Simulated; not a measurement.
# Ba2O6NaOs, HSE06: a self-consistent calculation at fixed positions

Program: an electronic-structure code (development build), plane waves with its own PAW datasets. The cell is strained, with displaced atoms. It was generated, and needn't be a real material.

## Input

Lengths are in Å, energies in eV and positions fractional. Keys for the starting density, mixing and convergence are left out.

```yaml
crystal:
  lattice:
    - [0.031814, 4.171941, 4.224176]
    - [4.133752, -0.056546, 4.312536]
    - [4.138674, 4.265223, -0.061468]
  atoms:
    - { symbol: Ba, position: [0.26823, 0.241599, 0.246917] }
    - { symbol: Ba, position: [0.745172, 0.773705, 0.731568] }
    - { symbol: O, position: [0.773291, 0.231947, 0.220503] }
    - { symbol: O, position: [0.242589, 0.774129, 0.188715] }
    - { symbol: O, position: [0.235469, 0.781922, 0.762298] }
    - { symbol: O, position: [0.757578, 0.246394, 0.771745] }
    - { symbol: O, position: [0.206196, 0.241998, 0.770496] }
    - { symbol: O, position: [0.771625, 0.777243, 0.216596] }
    - { symbol: Na, position: [0.481723, 0.495657, 0.506028] }
    - { symbol: Os, position: [0.99812, 0.982432, 0.006657] }
kpoints:
  mp_grid: { grid: [2, 2, 2], shift: [0, 0, 0] }
magnetization:
  spin_polarized: false
scf:
  occupations: { method: cold, width: 0.0913 }
hamiltonian:
  pseudopotentials: { kind: paw }
  xc: hse06
basis:
  ecutwfc: 420
```

## Result

The hybrid ran on the mesh above. Its free energy and density were then corrected to a 4×4×4 mesh, by adding the change that a PBE run showed between the two meshes.

- Free energy: -28187.4466 eV per cell, -2818.7447 eV per atom (its zero depends on the PAW datasets)
- Valence electrons: 81
- k-points at the start of the run: 8
- Spin: not polarised

Electrons near each atom are the smooth valence density's integral over a sphere (radii in Å: Ba 1.40, O 0.95, Na 1.40, Os 1.40). The spheres may overlap, only waves up to 11 Å⁻¹ are summed, and the values aren't ionic charges.

| Atom | Electrons |
|---|---|
| Ba 1 | 7.32 |
| Ba 2 | 7.32 |
| O 3 | 5.69 |
| O 4 | 5.76 |
| O 5 | 5.74 |
| O 6 | 5.64 |
| O 7 | 5.66 |
| O 8 | 5.72 |
| Na 9 | 8.54 |
| Os 10 | 15.95 |

Long-wave Fourier components of the smooth valence density, as the integral over the cell of the density times exp(-iG·r), in electrons:

| h k l | d, Å | Re | Im |
|---|---|---|---|
| 0 0 1 | 4.932 | 9.98 | 0.41 |
| 0 1 0 | 4.924 | 9.56 | 0.64 |
| 1 1 1 | 4.842 | 10.5 | 0.32 |
| 1 0 0 | 4.792 | 7.54 | -0.54 |
| 1 1 0 | 4.297 | 18.8 | 1.93 |
| 1 0 1 | 4.245 | 19.0 | 0.16 |
| 0 1 1 | 4.120 | 18.7 | 0.77 |
| 0 1 -1 | 3.074 | 14.4 | 2.61 |
| 1 2 1 | 2.984 | 13.5 | 2.61 |
| 1 1 2 | 2.970 | 14.4 | 0.11 |
| 2 1 1 | 2.968 | 13.6 | -0.12 |
| 1 0 -1 | 2.964 | 13.4 | 0.11 |
| 1 -1 0 | 2.943 | 13.0 | 0.23 |
| 1 2 0 | 2.606 | -0.36 | 0.71 |

This state isn't known to be the ground state.
